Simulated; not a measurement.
# Ge3Yb2Ag3, r2SCAN: a self-consistent calculation at fixed positions

Program: an electronic-structure code (development build), plane waves with its own PAW datasets. The cell is a crystal's, with a point defect. It was generated, and needn't be a real material.

## Input

Lengths are in Å, energies in eV and positions fractional. Keys for the starting density, mixing and convergence are left out.

```yaml
crystal:
  lattice:
    - [6.947477, 0.031774, -0.022309]
    - [-3.446221, 5.900477, 0.015013]
    - [-0.013092, 0.002614, 4.199601]
  atoms:
    - { symbol: Ge, position: [0.992046, 0.000582, 0.990941] }
    - { symbol: Yb, position: [0.592883, 0.027089, 0.967353] }
    - { symbol: Yb, position: [0.421948, 0.424146, 0.96795] }
    - { symbol: Ge, position: [0.374406, 0.695752, 0.40647] }
    - { symbol: Ge, position: [0.643609, 0.330623, 0.479531] }
    - { symbol: Ag, position: [0.234187, 0.004515, 0.453677] }
    - { symbol: Ag, position: [0.794791, 0.760198, 0.455583] }
    - { symbol: Ag, position: [0.010994, 0.200372, 0.489036] }
kpoints:
  mp_grid: { grid: [3, 3, 4], shift: [0.0, 0.0, 0.5] }
magnetization:
  spin_polarized: false
scf:
  occupations: { method: fermi_dirac }
  lower_state_search: standard
hamiltonian:
  pseudopotentials: { kind: paw }
  xc: r2scan
basis:
  ecutwfc: 500
```

## Result

- Free energy: -63332.2069 eV per cell, -7916.5259 eV per atom (its zero depends on the PAW datasets)
- Energy extrapolated to zero smearing: -63332.0391 eV per cell
- Valence electrons: 147
- k-points at the start of the run: 18
- Spin: not polarised

Electrons near each atom are the smooth valence density's integral over a sphere (radii in Å: Ge 1.40, Yb 1.40, Ag 1.40). The spheres may overlap, only waves up to 11 Å⁻¹ are summed, and the values aren't ionic charges.

| Atom | Electrons |
|---|---|
| Ge 1 | 13.24 |
| Yb 2 | 22.09 |
| Yb 3 | 22.08 |
| Ge 4 | 12.94 |
| Ge 5 | 13.06 |
| Ag 6 | 18.36 |
| Ag 7 | 18.32 |
| Ag 8 | 18.35 |

Long-wave Fourier components of the smooth valence density, as its integral over the cell times exp(-iG·r), in electrons:

| h k l | d, Å | Re | Im |
|---|---|---|---|
| 1 0 0 | 6.015 | -17.5 | 1.54 |
| 1 -1 0 | 5.967 | 29.0 | 4.51 |
| 0 1 0 | 5.916 | 27.4 | -12.3 |
| 0 0 1 | 4.199 | -15.9 | -8.94 |
| 2 -1 0 | 3.474 | 23.7 | -1.48 |
| 1 0 -1 | 3.451 | -21.7 | 4.28 |
| 1 -1 -1 | 3.444 | 1.18 | 13.4 |
| 1 1 0 | 3.444 | 18.6 | 1.91 |
| 1 0 1 | 3.436 | -29.2 | -1.68 |
| 0 1 1 | 3.427 | 10.9 | -10.6 |
| 1 -1 1 | 3.424 | -1.57 | 11.9 |
| 0 1 -1 | 3.422 | -7.64 | -8.76 |
| 1 -2 0 | 3.416 | -12.2 | -3.35 |
| 2 0 0 | 3.008 | 12.4 | 2.27 |

This state isn't known to be the ground state.
